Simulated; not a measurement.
# PPt2Eu, r2SCAN: a self-consistent calculation at fixed positions

Program: an electronic-structure code (development build), plane waves with its own PAW datasets. The system is an isolated atom, molecule or cluster in a periodic box.

## Input

Lengths are in Å, energies in eV and positions fractional. Keys for the starting density, mixing and convergence are left out.

```yaml
crystal:
  lattice:
    - [13.264077, 0.0, 0.0]
    - [0.0, 13.734022, 0.0]
    - [0.0, 0.0, 13.926556]
  atoms:
    - { symbol: P, position: [0.410527224, 0.385118239, 0.507146486] }
    - { symbol: Pt, position: [0.398762946, 0.490828827, 0.620206012] }
    - { symbol: Eu, position: [0.601237054, 0.510924492, 0.544993568] }
    - { symbol: Pt, position: [0.540012833, 0.614881761, 0.379793988] }
kpoints:
  mp_grid: { grid: [1, 1, 1], shift: [0.0, 0.0, 0.0] }
magnetization:
  spin_polarized: false
scf:
  occupations: { method: fermi_dirac, width: 0.021 }
  lower_state_search: standard
hamiltonian:
  pseudopotentials: { kind: paw }
  xc: r2scan
basis:
  ecutwfc: 500
```

## Result

- Free energy: -34598.5914 eV per cell, -8649.6479 eV per atom (its zero depends on the PAW datasets)
- Energy extrapolated to zero smearing: -34598.5910 eV per cell
- Valence electrons: 58
- k-points at the start of the run: 1
- Spin: not polarised

Electrons near each atom are the smooth valence density's integral over a sphere (radii in Å: P 1.39, Pt 1.40, Eu 1.40). The spheres may overlap, only waves up to 11 Å⁻¹ are summed, and the values aren't ionic charges.

| Atom | Electrons |
|---|---|
| P 1 | 4.39 |
| Pt 2 | 16.98 |
| Eu 3 | 14.69 |
| Pt 4 | 16.71 |

Long-wave Fourier components of the smooth valence density, as its integral over the cell times exp(-iG·r), in electrons:

| h k l | d, Å | Re | Im |
|---|---|---|---|
| 0 0 1 | 13.927 | -46.1 | 4.40 |
| 0 1 0 | 13.734 | -50.5 | 8.60 |
| 1 0 0 | 13.264 | -48.4 | 0.72 |
| 0 1 1 | 9.779 | 48.7 | -12.8 |
| 0 1 -1 | 9.779 | 31.8 | 1.47 |
| 1 0 1 | 9.605 | 45.8 | -3.56 |
| 1 0 -1 | 9.605 | 30.6 | -0.35 |
| 1 1 0 | 9.541 | 36.0 | -8.78 |
| 1 -1 0 | 9.541 | 47.5 | 8.24 |
| 1 1 1 | 7.871 | -43.0 | 12.9 |
| 1 1 -1 | 7.871 | -14.1 | 1.93 |
| 1 -1 1 | 7.871 | -36.5 | -0.97 |
| 1 -1 -1 | 7.871 | -38.9 | -6.93 |
| 0 0 2 | 6.963 | 18.7 | -7.85 |

This state isn't known to be the ground state.
